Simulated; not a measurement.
# CuSmO2, a composed functional: a self-consistent calculation at fixed positions

Program: an electronic-structure code (development build), plane waves with its own PAW datasets. The cell matches entry 9008172 of the Crystallography Open Database, at 1.029 times its volume per atom.

## Input

Lengths are in Å, energies in eV and positions fractional. Keys for the starting density, mixing and convergence are left out.

```yaml
crystal:
  lattice:
    - [1.847708, 3.200322, 0.0]
    - [-1.847708, 3.200322, 0.0]
    - [0.0, -2.133548, 5.748422]
  atoms:
    - { symbol: Cu, position: [0.0, 0.0, 0.0] }
    - { symbol: Sm, position: [0.5, 0.5, 0.5] }
    - { symbol: O, position: [0.108, 0.108, 0.324] }
    - { symbol: O, position: [0.892, 0.892, 0.676] }
kpoints:
  mp_grid: { grid: [6, 6, 3], shift: [0.5, 0.5, 0.5] }
magnetization:
  spin_polarized: false
scf:
  occupations: { method: cold, width: 0.0112 }
  lower_state_search: "off"
hamiltonian:
  pseudopotentials: { kind: paw }
  xc: { exchange: { b88: 0.53, rpbe: 0.47 }, correlation: pbe }
basis:
  ecutwfc: 420
```

## Result

- Free energy: -16033.3552 eV per cell, -4008.3388 eV per atom (its zero depends on the PAW datasets)
- Energy extrapolated to zero smearing: -16033.3548 eV per cell
- Valence electrons: 47
- k-points at the start of the run: 33
- Spin: not polarised

Electrons near each atom are the smooth valence density's integral over a sphere (radii in Å: Cu 1.40, Sm 1.40, O 0.95). The spheres may overlap, only waves up to 11 Å⁻¹ are summed, and the values aren't ionic charges.

| Atom | Electrons |
|---|---|
| Cu 1 | 18.81 |
| Sm 2 | 13.73 |
| O 3 | 5.68 |
| O 4 | 5.68 |

Long-wave Fourier components of the smooth valence density, as its integral over the cell times exp(-iG·r), in electrons:

| h k l | d, Å | Re | Im |
|---|---|---|---|
| 0 0 1 | 5.748 | -0.66 | 0.00 |
| 0 1 0 | 3.147 | 13.0 | 0.00 |
| 1 0 0 | 3.147 | 13.0 | 0.00 |
| 1 1 -1 | 3.147 | 13.0 | 0.00 |
| 0 1 -1 | 3.000 | 25.1 | 0.00 |
| 1 0 -1 | 3.000 | 25.1 | 0.00 |
| 1 1 0 | 3.000 | 25.1 | 0.00 |
| 0 0 2 | 2.874 | 17.5 | 0.00 |
| 1 0 1 | 2.570 | 13.5 | 0.00 |
| 0 1 1 | 2.570 | 13.5 | 0.00 |
| 1 1 -2 | 2.570 | 13.5 | 0.00 |
| 0 1 -2 | 2.346 | -0.95 | 0.00 |
| 1 0 -2 | 2.346 | -0.95 | 0.00 |
| 1 1 1 | 2.346 | -0.95 | 0.00 |

This state isn't known to be the ground state.
